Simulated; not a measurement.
# B6Ta5, r2SCAN: a self-consistent calculation at fixed positions

Program: an electronic-structure code (development build), plane waves with its own PAW datasets. The cell is a slab in vacuum. It was generated, and needn't be a real material.

## Input

Lengths are in Å, energies in eV and positions fractional. Keys for the starting density, mixing and convergence are left out.

```yaml
crystal:
  lattice:
    - [3.156119, 0.0, 0.0]
    - [0.010611, -3.303928, 0.0]
    - [0.0, 0.0, 18.929342]
  atoms:
    - { symbol: B, position: [0.591756, 0.522556, 0.584146] }
    - { symbol: B, position: [0.536139, 0.472249, 0.382699] }
    - { symbol: Ta, position: [0.60807, 0.019598, 0.480007] }
    - { symbol: B, position: [0.104934, 0.977911, 0.209127] }
    - { symbol: B, position: [0.60809, 0.974776, 0.150976] }
    - { symbol: Ta, position: [0.112914, 0.994618, 0.33708] }
    - { symbol: Ta, position: [0.585639, 0.994163, 0.023856] }
    - { symbol: Ta, position: [0.149826, 0.549345, 0.111532] }
    - { symbol: Ta, position: [0.57349, 0.470345, 0.248292] }
    - { symbol: B, position: [0.110115, 0.5014, 0.432923] }
    - { symbol: B, position: [0.108051, 0.493919, 0.53087] }
kpoints:
  mp_grid: { grid: [6, 5, 1], shift: [0.5, 0.5, 0.0] }
magnetization:
  spin_polarized: false
scf:
  occupations: { method: fermi_dirac }
  lower_state_search: "off"
hamiltonian:
  pseudopotentials: { kind: paw }
  xc: r2scan
basis:
  ecutwfc: 500
```

## Result

- Free energy: -50661.6113 eV per cell, -4605.6010 eV per atom (its zero depends on the PAW datasets)
- Energy extrapolated to zero smearing: -50661.5338 eV per cell
- Valence electrons: 83
- k-points at the start of the run: 15
- Spin: not polarised

Electrons near each atom are the smooth valence density's integral over a sphere (radii in Å: B 1.15, Ta 1.40). The spheres may overlap, only waves up to 11 Å⁻¹ are summed, and the values aren't ionic charges.

| Atom | Electrons |
|---|---|
| B 1 | 2.46 |
| B 2 | 3.29 |
| Ta 3 | 11.37 |
| B 4 | 3.21 |
| B 5 | 3.25 |
| Ta 6 | 11.58 |
| Ta 7 | 11.19 |
| Ta 8 | 11.64 |
| Ta 9 | 11.58 |
| B 10 | 3.35 |
| B 11 | 3.06 |

Long-wave Fourier components of the smooth valence density, as the integral over the cell of the density times exp(-iG·r), in electrons:

| h k l | d, Å | Re | Im |
|---|---|---|---|
| 0 0 1 | 18.929 | -4.63 | -41.7 |
| 0 0 2 | 9.465 | 10.3 | -4.71 |
| 0 0 3 | 6.310 | -0.72 | -7.62 |
| 0 0 4 | 4.732 | 8.71 | -9.33 |
| 0 0 5 | 3.786 | -6.45 | -5.39 |
| 0 1 0 | 3.304 | 4.54 | 0.87 |
| 0 1 1 | 3.255 | -2.28 | 4.33 |
| 0 1 -1 | 3.255 | -3.05 | 1.74 |
| 1 0 0 | 3.156 | -8.33 | -0.24 |
| 0 0 6 | 3.155 | 4.50 | 1.10 |
| 0 1 2 | 3.119 | 13.6 | 10.0 |
| 0 1 -2 | 3.119 | 7.68 | -8.61 |
| 1 0 1 | 3.113 | -4.39 | -0.74 |
| 1 0 -1 | 3.113 | 3.18 | -2.28 |

This state isn't known to be the ground state.
